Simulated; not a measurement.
# Ru2PrBi2, PBE: a self-consistent calculation at fixed positions

Program: an electronic-structure code (development build), plane waves with its own PAW datasets. The cell is a known structure type with other elements put in, then strained and with its atoms displaced. It was generated, and needn't be a real material.

## Input

Lengths are in Å, energies in eV and positions fractional. Keys for the starting density, mixing and convergence are left out.

```yaml
crystal:
  lattice:
    - [0.152805, 4.855656, -0.000922]
    - [5.045437, 0.152805, -0.180336]
    - [2.8111, 2.505314, -5.417584]
  atoms:
    - { symbol: Ru, position: [0.679386, 0.238746, 0.512148] }
    - { symbol: Ru, position: [0.278498, 0.733437, 0.492959] }
    - { symbol: Pr, position: [0.999458, 0.002598, 0.007848] }
    - { symbol: Bi, position: [0.352043, 0.35561, 0.256229] }
    - { symbol: Bi, position: [0.613755, 0.62544, 0.770567] }
kpoints:
  mp_grid: { grid: [4, 4, 4], shift: [0.5, 0.5, 0.0] }
magnetization:
  spin_polarized: false
scf:
  occupations: { method: fermi_dirac }
  lower_state_search: "off"
hamiltonian:
  pseudopotentials: { kind: paw }
  xc: pbe
basis:
  ecutwfc: 420
```

## Result

- Free energy: -43482.5405 eV per cell, -8696.5081 eV per atom (its zero depends on the PAW datasets)
- Energy extrapolated to zero smearing: -43482.2260 eV per cell
- Valence electrons: 75
- k-points at the start of the run: 32
- Spin: not polarised

Electrons near each atom are the smooth valence density's integral over a sphere (radii in Å: Ru 1.40, Pr 1.40, Bi 1.40). The spheres may overlap, only waves up to 11 Å⁻¹ are summed, and the values aren't ionic charges.

| Atom | Electrons |
|---|---|
| Ru 1 | 14.95 |
| Ru 2 | 14.91 |
| Pr 3 | 10.28 |
| Bi 4 | 13.09 |
| Bi 5 | 13.05 |

Long-wave Fourier components of the smooth valence density, as its integral over the cell times exp(-iG·r), in electrons:

| h k l | d, Å | Re | Im |
|---|---|---|---|
| 0 0 1 | 5.316 | -16.5 | -0.12 |
| 0 1 1 | 4.683 | -6.66 | -0.02 |
| 0 1 0 | 4.418 | -6.32 | -1.03 |
| 1 0 0 | 4.417 | -13.9 | -2.58 |
| 1 0 1 | 4.407 | -1.87 | -0.06 |
| 1 1 1 | 3.603 | 4.10 | -3.35 |
| 1 -1 0 | 3.387 | 3.95 | 0.06 |
| 1 1 2 | 3.057 | 27.8 | 3.00 |
| 0 1 2 | 3.005 | 12.2 | -1.81 |
| 1 -1 -1 | 2.928 | 23.8 | 1.58 |
| 1 1 0 | 2.913 | 21.3 | 3.60 |
| 1 0 -1 | 2.865 | 22.1 | 3.27 |
| 1 0 2 | 2.857 | 10.7 | -1.40 |
| 0 1 -1 | 2.799 | 14.5 | 1.59 |

This state isn't known to be the ground state.
